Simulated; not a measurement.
# S6Br6Si2, r2SCAN: a self-consistent calculation at fixed positions

Program: an electronic-structure code (development build), plane waves with its own PAW datasets. The cell is a known structure type with other elements put in, then strained and with its atoms displaced. It was generated, and needn't be a real material.

## Input

Lengths are in Å, energies in eV and positions fractional. Keys for the starting density, mixing and convergence are left out.

```yaml
crystal:
  lattice:
    - [5.575554, -0.031536, 0.02625]
    - [-0.056183, 9.978301, -0.016462]
    - [-0.937028, -0.00576, 6.791989]
  atoms:
    - { symbol: S, position: [0.669283, 0.244718, 0.439098] }
    - { symbol: S, position: [0.330342, 0.758871, 0.570793] }
    - { symbol: Br, position: [0.73231, 0.569285, 0.320131] }
    - { symbol: Br, position: [0.270827, 0.055801, 0.686249] }
    - { symbol: Br, position: [0.277074, 0.443224, 0.672699] }
    - { symbol: Br, position: [0.739955, 0.9367, 0.342781] }
    - { symbol: Si, position: [0.407997, 0.241645, 0.246935] }
    - { symbol: Si, position: [0.5931, 0.758909, 0.737105] }
    - { symbol: S, position: [0.235313, 0.076609, 0.164613] }
    - { symbol: S, position: [0.74695, 0.576466, 0.827249] }
    - { symbol: S, position: [0.736204, 0.907768, 0.812434] }
    - { symbol: S, position: [0.235154, 0.417178, 0.177601] }
    - { symbol: Br, position: [0.822985, 0.246697, 0.97504] }
    - { symbol: Br, position: [0.163188, 0.751959, 0.024922] }
kpoints:
  mp_grid: { grid: [3, 2, 3], shift: [0.5, 0.5, 0.0] }
magnetization:
  spin_polarized: false
scf:
  occupations: { method: fermi_dirac, width: 0.0186 }
  lower_state_search: "off"
hamiltonian:
  pseudopotentials: { kind: paw }
  xc: r2scan
basis:
  ecutwfc: 500
```

## Result

- Free energy: -23461.1477 eV per cell, -1675.7963 eV per atom (its zero depends on the PAW datasets)
- Energy extrapolated to zero smearing: -23461.1363 eV per cell
- Valence electrons: 86
- k-points at the start of the run: 9
- Spin: not polarised

Electrons near each atom are the smooth valence density's integral over a sphere (radii in Å: S 1.32, Br 1.40, Si 1.40). The spheres may overlap, only waves up to 11 Å⁻¹ are summed, and the values aren't ionic charges.

| Atom | Electrons |
|---|---|
| S 1 | 5.44 |
| S 2 | 5.57 |
| Br 3 | 5.80 |
| Br 4 | 5.83 |
| Br 5 | 5.80 |
| Br 6 | 5.82 |
| Si 7 | 4.69 |
| Si 8 | 5.40 |
| S 9 | 5.25 |
| S 10 | 5.09 |
| S 11 | 5.54 |
| S 12 | 5.14 |
| Br 13 | 5.83 |
| Br 14 | 5.83 |

Long-wave Fourier components of the smooth valence density, as its integral over the cell times exp(-iG·r), in electrons:

| h k l | d, Å | Re | Im |
|---|---|---|---|
| 0 1 0 | 9.978 | 1.06 | 1.05 |
| 0 0 1 | 6.796 | 0.35 | 0.92 |
| 0 1 -1 | 5.625 | 7.86 | -1.38 |
| 0 1 1 | 5.609 | -9.00 | -0.17 |
| 1 0 0 | 5.527 | -6.01 | 0.34 |
| 0 2 0 | 4.989 | -0.24 | 0.57 |
| 1 -1 0 | 4.859 | 1.97 | -0.16 |
| 1 1 0 | 4.811 | -2.32 | -0.37 |
| 1 0 -1 | 4.595 | 8.20 | 0.79 |
| 1 -1 -1 | 4.186 | 3.63 | -0.88 |
| 1 1 -1 | 4.162 | -3.60 | -1.19 |
| 1 0 1 | 4.035 | 9.91 | -2.57 |
| 0 2 -1 | 4.028 | -2.16 | -1.34 |
| 0 2 1 | 4.016 | -4.67 | -0.63 |

This state isn't known to be the ground state.
